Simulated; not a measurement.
# AuEu3O6, PBE: a self-consistent calculation at fixed positions

Program: an electronic-structure code (development build), plane waves with its own PAW datasets. The cell is disordered. It was generated, and needn't be a real material.

## Input

Lengths are in Å, energies in eV and positions fractional. Keys for the starting density, mixing and convergence are left out.

```yaml
crystal:
  lattice:
    - [6.22467, 0.800212, -0.35695]
    - [0.671597, 5.900138, -0.465899]
    - [-0.069225, -0.208155, 4.553078]
  atoms:
    - { symbol: Au, position: [0.949639, 0.929102, 0.731371] }
    - { symbol: Eu, position: [0.39434, 0.948516, 0.627948] }
    - { symbol: Eu, position: [0.699688, 0.253724, 0.330496] }
    - { symbol: O, position: [0.134708, 0.631836, 0.977618] }
    - { symbol: O, position: [0.995392, 0.433361, 0.784379] }
    - { symbol: O, position: [0.396837, 0.615602, 0.941251] }
    - { symbol: O, position: [0.11926, 0.428929, 0.206761] }
    - { symbol: O, position: [0.101369, 0.277809, 0.482792] }
    - { symbol: O, position: [0.217258, 0.127568, 0.147106] }
    - { symbol: Eu, position: [0.753374, 0.7138, 0.135094] }
kpoints:
  mp_grid: { grid: [3, 3, 4], shift: [0.0, 0.5, 0.5] }
magnetization:
  spin_polarized: false
scf:
  occupations: { method: fermi_dirac }
  lower_state_search: "off"
hamiltonian:
  pseudopotentials: { kind: paw }
  xc: pbe
basis:
  ecutwfc: 420
```

## Result

- Free energy: -42818.8854 eV per cell, -4281.8885 eV per atom (its zero depends on the PAW datasets)
- Energy extrapolated to zero smearing: -42817.7246 eV per cell
- Valence electrons: 106
- k-points at the start of the run: 18
- Spin: not polarised

Electrons near each atom are the smooth valence density's integral over a sphere (radii in Å: Au 1.40, Eu 1.40, O 0.95). The spheres may overlap, only waves up to 11 Å⁻¹ are summed, and the values aren't ionic charges.

| Atom | Electrons |
|---|---|
| Au 1 | 17.90 |
| Eu 2 | 14.77 |
| Eu 3 | 14.79 |
| O 4 | 5.50 |
| O 5 | 5.48 |
| O 6 | 5.48 |
| O 7 | 5.46 |
| O 8 | 5.52 |
| O 9 | 5.46 |
| Eu 10 | 14.93 |

Long-wave Fourier components of the smooth valence density, as its integral over the cell times exp(-iG·r), in electrons:

| h k l | d, Å | Re | Im |
|---|---|---|---|
| 1 0 0 | 6.091 | 15.0 | 4.50 |
| 0 1 0 | 5.744 | 9.87 | 5.04 |
| 1 1 0 | 4.777 | -7.03 | -3.01 |
| 0 0 1 | 4.517 | 2.24 | 1.58 |
| 1 -1 0 | 3.761 | -0.53 | 0.99 |
| 0 1 -1 | 3.757 | -1.34 | 0.16 |
| 1 0 -1 | 3.717 | -8.20 | -9.32 |
| 1 0 1 | 3.546 | 16.8 | 7.63 |
| 1 1 -1 | 3.518 | -2.39 | -1.39 |
| 0 1 1 | 3.375 | -29.7 | 33.1 |
| 1 1 1 | 3.088 | -5.76 | 14.4 |
| 2 0 0 | 3.046 | -3.33 | 1.23 |
| 2 1 0 | 2.998 | -13.5 | 21.4 |
| 1 -1 1 | 2.951 | 9.26 | 2.71 |

This state isn't known to be the ground state.
